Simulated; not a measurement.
# S4GeHgCu2, HSE06: a self-consistent calculation at fixed positions

Program: an electronic-structure code (development build), plane waves with its own PAW datasets. The cell is strained, with displaced atoms. It was generated, and needn't be a real material.

## Input

Lengths are in Å, energies in eV and positions fractional. Keys for the starting density, mixing and convergence are left out.

```yaml
crystal:
  lattice:
    - [-0.056859, 5.663107, 0.079183]
    - [5.405063, -0.056859, -0.201273]
    - [2.867447, 2.727061, -5.402974]
  atoms:
    - { symbol: S, position: [0.400006, 0.401746, 0.748034] }
    - { symbol: S, position: [0.567381, 0.06524, 0.280672] }
    - { symbol: S, position: [0.914326, 0.842642, 0.711015] }
    - { symbol: S, position: [0.153941, 0.61915, 0.275319] }
    - { symbol: Ge, position: [0.505541, 0.508042, 0.983846] }
    - { symbol: Hg, position: [0.038767, 0.011158, 0.03117] }
    - { symbol: Cu, position: [0.69429, 0.189981, 0.554851] }
    - { symbol: Cu, position: [0.244128, 0.744709, 0.525541] }
kpoints:
  mp_grid: { grid: [2, 3, 2], shift: [0, 0, 0] }
magnetization:
  spin_polarized: false
scf:
  occupations: { method: gaussian, width: 0.0421 }
hamiltonian:
  pseudopotentials: { kind: paw }
  xc: hse06
basis:
  ecutwfc: 420
```

## Result

The hybrid ran on the mesh above. Its free energy and density were then corrected to a 4×4×4 mesh, by adding the change that a PBE run showed between the two meshes.

- Free energy: -34971.8200 eV per cell, -4371.4775 eV per atom (its zero depends on the PAW datasets)
- Valence electrons: 96
- k-points at the start of the run: 8
- Spin: not polarised

Electrons near each atom are the smooth valence density's integral over a sphere (radii in Å: S 1.32, Ge 1.40, Hg 1.40, Cu 1.40). The spheres may overlap, only waves up to 11 Å⁻¹ are summed, and the values aren't ionic charges.

| Atom | Electrons |
|---|---|
| S 1 | 5.64 |
| S 2 | 5.56 |
| S 3 | 5.54 |
| S 4 | 5.41 |
| Ge 5 | 12.97 |
| Hg 6 | 18.72 |
| Cu 7 | 18.40 |
| Cu 8 | 19.52 |

Long-wave Fourier components of the smooth valence density, as its integral over the cell times exp(-iG·r), in electrons:

| h k l | d, Å | Re | Im |
|---|---|---|---|
| 0 0 1 | 5.330 | -7.59 | 6.48 |
| 1 0 0 | 5.056 | -2.23 | -6.73 |
| 0 1 1 | 4.960 | 0.82 | -7.81 |
| 1 0 1 | 4.944 | 3.41 | -6.59 |
| 0 1 0 | 4.677 | 9.92 | 2.93 |
| 1 -1 0 | 3.942 | -7.08 | -2.77 |
| 1 1 1 | 3.868 | -7.72 | -10.4 |
| 1 -1 -1 | 3.285 | 51.1 | -4.78 |
| 1 1 2 | 3.182 | 49.2 | -21.1 |
| 1 1 0 | 3.082 | 47.1 | 16.2 |
| 0 1 2 | 3.072 | 2.93 | -8.61 |
| 1 -1 1 | 3.066 | 51.8 | -0.58 |
| 1 0 -1 | 3.047 | 10.3 | 2.61 |
| 1 0 2 | 2.973 | 3.21 | -9.20 |

This state isn't known to be the ground state.
